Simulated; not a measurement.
# Pr4P4Cl4, a composed functional: a self-consistent calculation at fixed positions

Program: an electronic-structure code (development build), plane waves with its own PAW datasets. The cell is a known structure type with other elements put in, at an estimated volume. It was generated, and needn't be a real material.

## Input

Lengths are in Å, energies in eV and positions fractional. Keys for the starting density, mixing and convergence are left out.

```yaml
crystal:
  lattice:
    - [7.385613, 0.0, 0.0]
    - [0.0, 3.937465, 0.0]
    - [0.0, 0.0, 9.687883]
  atoms:
    - { symbol: Pr, position: [0.22492, 0.25, 0.34263] }
    - { symbol: Pr, position: [0.27508, 0.75, 0.84263] }
    - { symbol: Pr, position: [0.72492, 0.25, 0.15737] }
    - { symbol: Pr, position: [0.77508, 0.75, 0.65737] }
    - { symbol: P, position: [0.09161, 0.25, 0.03882] }
    - { symbol: P, position: [0.40839, 0.75, 0.53882] }
    - { symbol: P, position: [0.59161, 0.25, 0.46118] }
    - { symbol: P, position: [0.90839, 0.75, 0.96118] }
    - { symbol: Cl, position: [0.0901, 0.25, 0.6496] }
    - { symbol: Cl, position: [0.4099, 0.75, 0.1496] }
    - { symbol: Cl, position: [0.5901, 0.25, 0.8504] }
    - { symbol: Cl, position: [0.9099, 0.75, 0.3504] }
kpoints:
  mp_grid: { grid: [3, 5, 2], shift: [0.0, 0.0, 0.0] }
magnetization:
  spin_polarized: false
scf:
  occupations: { method: fermi_dirac, width: 0.0375 }
  lower_state_search: "off"
hamiltonian:
  pseudopotentials: { kind: paw }
  xc:
    exchange: { pbe: { weight: 1.0, kappa: 1.14, mu: 0.1995 } }
    correlation: lda
basis:
  ecutwfc: 420
```

## Result

- Free energy: -35413.9571 eV per cell, -2951.1631 eV per atom (its zero depends on the PAW datasets)
- Energy extrapolated to zero smearing: -35413.7979 eV per cell
- Valence electrons: 100
- k-points at the start of the run: 12
- Spin: not polarised

Electrons near each atom are the smooth valence density's integral over a sphere (radii in Å: Pr 1.40, P 1.39, Cl 1.28). The spheres may overlap, only waves up to 11 Å⁻¹ are summed, and the values aren't ionic charges.

| Atom | Electrons |
|---|---|
| Pr 1 | 10.45 |
| Pr 2 | 10.45 |
| Pr 3 | 10.45 |
| Pr 4 | 10.45 |
| P 5 | 4.51 |
| P 6 | 4.51 |
| P 7 | 4.51 |
| P 8 | 4.51 |
| Cl 9 | 6.30 |
| Cl 10 | 6.30 |
| Cl 11 | 6.30 |
| Cl 12 | 6.30 |

Long-wave Fourier components of the smooth valence density, as its integral over the cell times exp(-iG·r), in electrons:

| h k l | d, Å | Re | Im |
|---|---|---|---|
| 1 0 1 | 5.873 | -2.22 | 0.00 |
| 1 0 -1 | 5.873 | -2.22 | 0.00 |
| 0 0 2 | 4.844 | -8.57 | 0.00 |
| 1 0 2 | 4.051 | 15.9 | 0.00 |
| 1 0 -2 | 4.051 | -15.9 | 0.00 |
| 2 0 0 | 3.693 | -15.8 | 0.00 |
| 0 1 1 | 3.648 | -12.2 | 0.00 |
| 0 1 -1 | 3.648 | 12.2 | 0.00 |
| 2 0 1 | 3.451 | 3.20 | 0.00 |
| 2 0 -1 | 3.451 | -3.20 | 0.00 |
| 1 1 1 | 3.271 | 14.0 | 0.00 |
| 1 1 -1 | 3.271 | 14.0 | 0.00 |
| 1 -1 1 | 3.271 | -14.0 | 0.00 |
| 1 -1 -1 | 3.271 | -14.0 | 0.00 |

This state isn't known to be the ground state.
